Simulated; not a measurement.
# Cl4Cu4Se4Hg4, a composed functional: a self-consistent calculation at fixed positions

Program: an electronic-structure code (development build), plane waves with its own PAW datasets. The cell is a known structure type with other elements put in, then strained and with its atoms displaced. It was generated, and needn't be a real material.

## Input

Lengths are in Å, energies in eV and positions fractional. Keys for the starting density, mixing and convergence are left out.

```yaml
crystal:
  lattice:
    - [10.378, -0.068542, 0.008868]
    - [-0.028973, 4.326671, 0.003653]
    - [0.008046, 0.007842, 9.249182]
  atoms:
    - { symbol: Cl, position: [0.259422, 0.014546, 0.469337] }
    - { symbol: Cl, position: [0.758853, 0.013603, 0.546687] }
    - { symbol: Cu, position: [0.094269, 0.977281, 0.223998] }
    - { symbol: Cu, position: [0.394317, 0.944709, 0.215119] }
    - { symbol: Cu, position: [0.583178, 0.008745, 0.793045] }
    - { symbol: Cu, position: [0.911853, 0.991354, 0.801411] }
    - { symbol: Cl, position: [0.249962, 0.984095, 0.023048] }
    - { symbol: Cl, position: [0.749991, 0.029243, 0.984426] }
    - { symbol: Se, position: [0.010309, 0.449519, 0.756578] }
    - { symbol: Se, position: [0.485347, 0.501617, 0.768264] }
    - { symbol: Se, position: [0.508452, 0.515198, 0.227044] }
    - { symbol: Se, position: [0.990007, 0.483785, 0.241982] }
    - { symbol: Hg, position: [0.252352, 0.509592, 0.774825] }
    - { symbol: Hg, position: [0.741578, 0.480631, 0.211181] }
    - { symbol: Hg, position: [0.993033, 0.542965, 0.49453] }
    - { symbol: Hg, position: [0.506763, 0.497275, 0.48646] }
kpoints:
  mp_grid: { grid: [2, 4, 2], shift: [0.5, 0.0, 0.5] }
magnetization:
  spin_polarized: false
scf:
  occupations: { method: fermi_dirac }
  lower_state_search: "off"
hamiltonian:
  pseudopotentials: { kind: paw }
  xc: { exchange: r2scan, correlation: pbesol }
basis:
  ecutwfc: 500
```

## Result

- Free energy: -108200.4388 eV per cell, -6762.5274 eV per atom (its zero depends on the PAW datasets)
- Energy extrapolated to zero smearing: -108200.4384 eV per cell
- Valence electrons: 248
- k-points at the start of the run: 8
- Spin: not polarised

Electrons near each atom are the smooth valence density's integral over a sphere (radii in Å: Cl 1.28, Cu 1.40, Se 1.40, Hg 1.40). The spheres may overlap, only waves up to 11 Å⁻¹ are summed, and the values aren't ionic charges.

| Atom | Electrons |
|---|---|
| Cl 1 | 6.17 |
| Cl 2 | 6.17 |
| Cu 3 | 18.34 |
| Cu 4 | 18.46 |
| Cu 5 | 18.33 |
| Cu 6 | 18.40 |
| Cl 7 | 6.25 |
| Cl 8 | 6.25 |
| Se 9 | 15.24 |
| Se 10 | 15.20 |
| Se 11 | 15.33 |
| Se 12 | 15.26 |
| Hg 13 | 18.58 |
| Hg 14 | 18.56 |
| Hg 15 | 18.65 |
| Hg 16 | 18.57 |

Long-wave Fourier components of the smooth valence density, as its integral over the cell times exp(-iG·r), in electrons:

| h k l | d, Å | Re | Im |
|---|---|---|---|
| 1 0 0 | 10.377 | -0.79 | -1.78 |
| 0 0 1 | 9.249 | -6.83 | -2.43 |
| 1 0 1 | 6.911 | -6.02 | 1.79 |
| 1 0 -1 | 6.899 | 0.63 | 1.14 |
| 2 0 0 | 5.189 | 59.2 | 2.34 |
| 0 0 2 | 4.625 | -89.2 | 5.01 |
| 2 0 1 | 4.529 | -29.3 | 2.82 |
| 2 0 -1 | 4.522 | -24.6 | -1.98 |
| 0 1 0 | 4.326 | -28.1 | 5.57 |
| 1 0 2 | 4.227 | -1.83 | 7.65 |
| 1 0 -2 | 4.221 | 2.12 | 5.24 |
| 1 -1 0 | 4.012 | -5.15 | 0.68 |
| 1 1 0 | 3.974 | 11.5 | -5.61 |
| 0 1 1 | 3.921 | 43.3 | 0.37 |

This state isn't known to be the ground state.
